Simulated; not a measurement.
# Si8Se8Zr8S, r2SCAN: a self-consistent calculation at fixed positions

Program: an electronic-structure code (development build), plane waves with its own PAW datasets. The cell is a crystal's, with a point defect. It was generated, and needn't be a real material.

## Input

Lengths are in Å, energies in eV and positions fractional. Keys for the starting density, mixing and convergence are left out.

```yaml
crystal:
  lattice:
    - [7.388544, 3.775971, -0.097767]
    - [0.027867, 7.496209, -0.087336]
    - [3.624906, -0.086802, 8.598217]
  atoms:
    - { symbol: Si, position: [0.000726, 0.992168, 0.995044] }
    - { symbol: Si, position: [0.024072, 0.456716, 0.021299] }
    - { symbol: Si, position: [0.506831, 0.248447, 0.986413] }
    - { symbol: Si, position: [0.484182, 0.740243, 0.99512] }
    - { symbol: Si, position: [0.273678, 0.104039, 0.990424] }
    - { symbol: Si, position: [0.226728, 0.668391, 0.997096] }
    - { symbol: Si, position: [0.711961, 0.411256, 0.987086] }
    - { symbol: Si, position: [0.760056, 0.886331, 0.983963] }
    - { symbol: Se, position: [0.404769, 0.306552, 0.62321] }
    - { symbol: Se, position: [0.443128, 0.805595, 0.62354] }
    - { symbol: Se, position: [0.909779, 0.051888, 0.634058] }
    - { symbol: Se, position: [0.969078, 0.546692, 0.610099] }
    - { symbol: Se, position: [0.300828, 0.110687, 0.36822] }
    - { symbol: Se, position: [0.33333, 0.583716, 0.389523] }
    - { symbol: Se, position: [0.844269, 0.325846, 0.393475] }
    - { symbol: Se, position: [0.758797, 0.880369, 0.377077] }
    - { symbol: Zr, position: [0.163544, 0.429045, 0.256485] }
    - { symbol: Zr, position: [0.093876, 0.950675, 0.262643] }
    - { symbol: Zr, position: [0.610019, 0.191041, 0.255732] }
    - { symbol: Zr, position: [0.558517, 0.703069, 0.267004] }
    - { symbol: Zr, position: [0.168371, 0.180807, 0.732208] }
    - { symbol: Zr, position: [0.124917, 0.690322, 0.758371] }
    - { symbol: Zr, position: [0.615988, 0.467451, 0.759064] }
    - { symbol: Zr, position: [0.618552, 0.896473, 0.74765] }
    - { symbol: S, position: [0.484517, 0.017823, 0.513209] }
kpoints:
  mp_grid: { grid: [3, 3, 2], shift: [0.5, 0.0, 0.5] }
magnetization:
  spin_polarized: false
scf:
  occupations: { method: fermi_dirac, width: 0.0229 }
  lower_state_search: "off"
hamiltonian:
  pseudopotentials: { kind: paw }
  xc: r2scan
basis:
  ecutwfc: 500
```

## Result

- Free energy: -83413.4171 eV per cell, -3336.5367 eV per atom (its zero depends on the PAW datasets)
- Energy extrapolated to zero smearing: -83413.4116 eV per cell
- Valence electrons: 262
- k-points at the start of the run: 9
- Spin: not polarised

Electrons near each atom are the smooth valence density's integral over a sphere (radii in Å: Si 1.40, Se 1.40, Zr 1.40, S 1.32). The spheres may overlap, only waves up to 11 Å⁻¹ are summed, and the values aren't ionic charges.

| Atom | Electrons |
|---|---|
| Si 1 | 3.52 |
| Si 2 | 3.21 |
| Si 3 | 3.40 |
| Si 4 | 3.77 |
| Si 5 | 3.51 |
| Si 6 | 3.62 |
| Si 7 | 3.52 |
| Si 8 | 3.34 |
| Se 9 | 15.60 |
| Se 10 | 15.80 |
| Se 11 | 15.06 |
| Se 12 | 15.19 |
| Se 13 | 15.48 |
| Se 14 | 15.37 |
| Se 15 | 15.12 |
| Se 16 | 15.70 |
| Zr 17 | 10.02 |
| Zr 18 | 9.98 |
| Zr 19 | 10.07 |
| Zr 20 | 10.07 |
| Zr 21 | 10.22 |
| Zr 22 | 10.10 |
| Zr 23 | 10.12 |
| Zr 24 | 10.23 |
| S 25 | 6.90 |

Long-wave Fourier components of the smooth valence density, as the integral over the cell of the density times exp(-iG·r), in electrons:

| h k l | d, Å | Re | Im |
|---|---|---|---|
| 0 0 1 | 8.623 | -68.7 | 2.82 |
| 1 0 0 | 6.816 | -14.0 | -10.3 |
| 1 0 1 | 6.745 | 3.87 | 4.43 |
| 1 1 0 | 6.612 | -9.04 | 1.60 |
| 0 1 0 | 6.524 | 7.75 | -2.24 |
| 0 1 -1 | 5.800 | 3.38 | 8.60 |
| 1 1 1 | 5.722 | 11.3 | -4.36 |
| 1 1 -1 | 4.874 | 9.49 | 4.15 |
| 0 1 1 | 4.758 | -10.9 | 1.59 |
| 1 0 -1 | 4.566 | 5.06 | -0.38 |
| 1 0 2 | 4.502 | -1.85 | 0.39 |
| 0 0 2 | 4.311 | -37.8 | 4.22 |
| 2 1 1 | 4.083 | -18.9 | 5.16 |
| 1 -1 1 | 4.069 | 10.8 | -13.7 |

This state isn't known to be the ground state.
